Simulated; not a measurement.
# Ag8Yb4, PBE +U: a self-consistent calculation at fixed positions

Program: an electronic-structure code (development build), plane waves with its own PAW datasets. The cell matches entry 1509726 of the Crystallography Open Database, at 0.994 times its volume per atom.

## Input

Lengths are in Å, energies in eV and positions fractional. Keys for the starting density, mixing and convergence are left out.

```yaml
crystal:
  lattice:
    - [0.0, 0.0, 8.16218649]
    - [4.66196785, 0.0, 0.0]
    - [0.0, 7.19006988, 0.0]
  atoms:
    - { symbol: Ag, position: [0.17, 0.0, 0.06] }
    - { symbol: Ag, position: [0.67, 0.5, 0.56] }
    - { symbol: Ag, position: [0.17, 0.0, 0.44] }
    - { symbol: Ag, position: [0.67, 0.5, 0.94] }
    - { symbol: Ag, position: [0.33, 0.5, 0.44] }
    - { symbol: Ag, position: [0.83, 0.0, 0.94] }
    - { symbol: Ag, position: [0.33, 0.5, 0.06] }
    - { symbol: Ag, position: [0.83, 0.0, 0.56] }
    - { symbol: Yb, position: [0.14, 0.5, 0.75] }
    - { symbol: Yb, position: [0.64, 0.0, 0.25] }
    - { symbol: Yb, position: [0.36, 0.0, 0.75] }
    - { symbol: Yb, position: [0.86, 0.5, 0.25] }
kpoints:
  mp_grid: { grid: [3, 4, 3], shift: [0.0, 0.0, 0.5] }
magnetization:
  spin_polarized: true
scf:
  occupations: { method: gaussian, width: 0.0677 }
hamiltonian:
  pseudopotentials: { kind: paw }
  xc: pbe
  hubbard:
    projectors: all-electron-ortho-atomic
    sites: [{ species: Yb, l: f, u_eff: 7.13 }]
basis:
  ecutwfc: 420
```

## Result

- Free energy: -115901.0074 eV per cell, -9658.4173 eV per atom (its zero depends on the PAW datasets)
- Energy extrapolated to zero smearing: -115901.0003 eV per cell
- Valence electrons: 248
- k-points at the start of the run: 12
- Spin: collinear, with every site's spin moment under 0.01 μB

Electrons near each atom are the smooth valence density's integral over a sphere (radii in Å: Ag 1.40, Yb 1.40). The spheres may overlap, only waves up to 11 Å⁻¹ are summed, and the values aren't ionic charges.

| Atom | Electrons |
|---|---|
| Ag 1 | 18.17 |
| Ag 2 | 18.17 |
| Ag 3 | 18.17 |
| Ag 4 | 18.17 |
| Ag 5 | 18.17 |
| Ag 6 | 18.17 |
| Ag 7 | 18.17 |
| Ag 8 | 18.17 |
| Yb 9 | 22.24 |
| Yb 10 | 22.24 |
| Yb 11 | 22.24 |
| Yb 12 | 22.24 |

Long-wave Fourier components of the smooth valence density, as its integral over the cell times exp(-iG·r), in electrons:

| h k l | d, Å | Re | Im |
|---|---|---|---|
| 1 0 1 | 5.395 | 21.6 | 0.00 |
| 1 0 -1 | 5.395 | -21.6 | 0.00 |
| 2 0 0 | 4.081 | -79.2 | 0.00 |
| 1 1 0 | 4.048 | 9.30 | 0.00 |
| 1 -1 0 | 4.048 | 9.30 | 0.00 |
| 0 0 2 | 3.595 | 10.4 | 0.00 |
| 2 1 1 | 2.824 | -92.3 | 0.00 |
| 2 1 -1 | 2.824 | 92.3 | 0.00 |
| 2 -1 1 | 2.824 | -92.3 | 0.00 |
| 2 -1 -1 | 2.824 | 92.3 | 0.00 |
| 2 0 2 | 2.698 | -24.8 | 0.00 |
| 2 0 -2 | 2.698 | -24.8 | 0.00 |
| 1 1 2 | 2.688 | 71.9 | 0.00 |
| 1 1 -2 | 2.688 | 71.9 | 0.00 |

This state isn't known to be the ground state.
